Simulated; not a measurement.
# O3Sn2K2, r2SCAN: a self-consistent calculation at fixed positions

Program: an electronic-structure code (development build), plane waves with its own PAW datasets. The cell matches entry 1527186 of the Crystallography Open Database, at 1.024 times its volume per atom.

## Input

Lengths are in Å, energies in eV and positions fractional. Keys for the starting density, mixing and convergence are left out.

```yaml
crystal:
  lattice:
    - [3.023789, 1.745786, 4.812738]
    - [-3.023789, 1.745786, 4.812738]
    - [0.0, -3.491572, 4.812738]
  atoms:
    - { symbol: O, position: [0.0, 0.0, 0.5] }
    - { symbol: O, position: [0.5, 0.0, 0.0] }
    - { symbol: O, position: [0.0, 0.5, 0.0] }
    - { symbol: Sn, position: [0.24013, 0.24013, 0.24013] }
    - { symbol: Sn, position: [0.75987, 0.75987, 0.75987] }
    - { symbol: K, position: [0.0, 0.0, 0.0] }
    - { symbol: K, position: [0.5, 0.5, 0.5] }
kpoints:
  mp_grid: { grid: [4, 4, 4], shift: [0.0, 0.0, 0.0] }
magnetization:
  spin_polarized: false
scf:
  occupations: { method: methfessel_paxton, width: 0.0443 }
  lower_state_search: "off"
hamiltonian:
  pseudopotentials: { kind: paw }
  xc: r2scan
total_charge: -1
basis:
  ecutwfc: 500
```

## Result

- Free energy: -16863.0104 eV per cell, -2409.0015 eV per atom (its zero depends on the PAW datasets)
- Energy extrapolated to zero smearing: -16863.0101 eV per cell
- Valence electrons: 65
- k-points at the start of the run: 13
- Spin: not polarised

Electrons near each atom are the smooth valence density's integral over a sphere (radii in Å: O 0.95, Sn 1.40, K 1.40). The spheres may overlap, only waves up to 11 Å⁻¹ are summed, and the values aren't ionic charges.

| Atom | Electrons |
|---|---|
| O 1 | 5.74 |
| O 2 | 5.74 |
| O 3 | 5.74 |
| Sn 4 | 12.53 |
| Sn 5 | 12.53 |
| K 6 | 7.87 |
| K 7 | 7.87 |

Long-wave Fourier components of the smooth valence density, as its integral over the cell times exp(-iG·r), in electrons:

| h k l | d, Å | Re | Im |
|---|---|---|---|
| 0 0 1 | 4.923 | 6.78 | 0.00 |
| 0 1 0 | 4.923 | 6.78 | 0.00 |
| 1 0 0 | 4.923 | 6.78 | 0.00 |
| 1 1 1 | 4.813 | -20.2 | 0.00 |
| 0 1 1 | 4.239 | -12.9 | 0.00 |
| 1 0 1 | 4.239 | -12.9 | 0.00 |
| 1 1 0 | 4.239 | -12.9 | 0.00 |
| 0 1 -1 | 3.024 | 21.9 | 0.00 |
| 1 0 -1 | 3.024 | 21.9 | 0.00 |
| 1 -1 0 | 3.024 | 21.9 | 0.00 |
| 1 1 2 | 2.972 | 21.0 | 0.00 |
| 1 2 1 | 2.972 | 21.0 | 0.00 |
| 2 1 1 | 2.972 | 21.0 | 0.00 |
| 1 1 -1 | 2.577 | -11.3 | 0.00 |

This state isn't known to be the ground state.
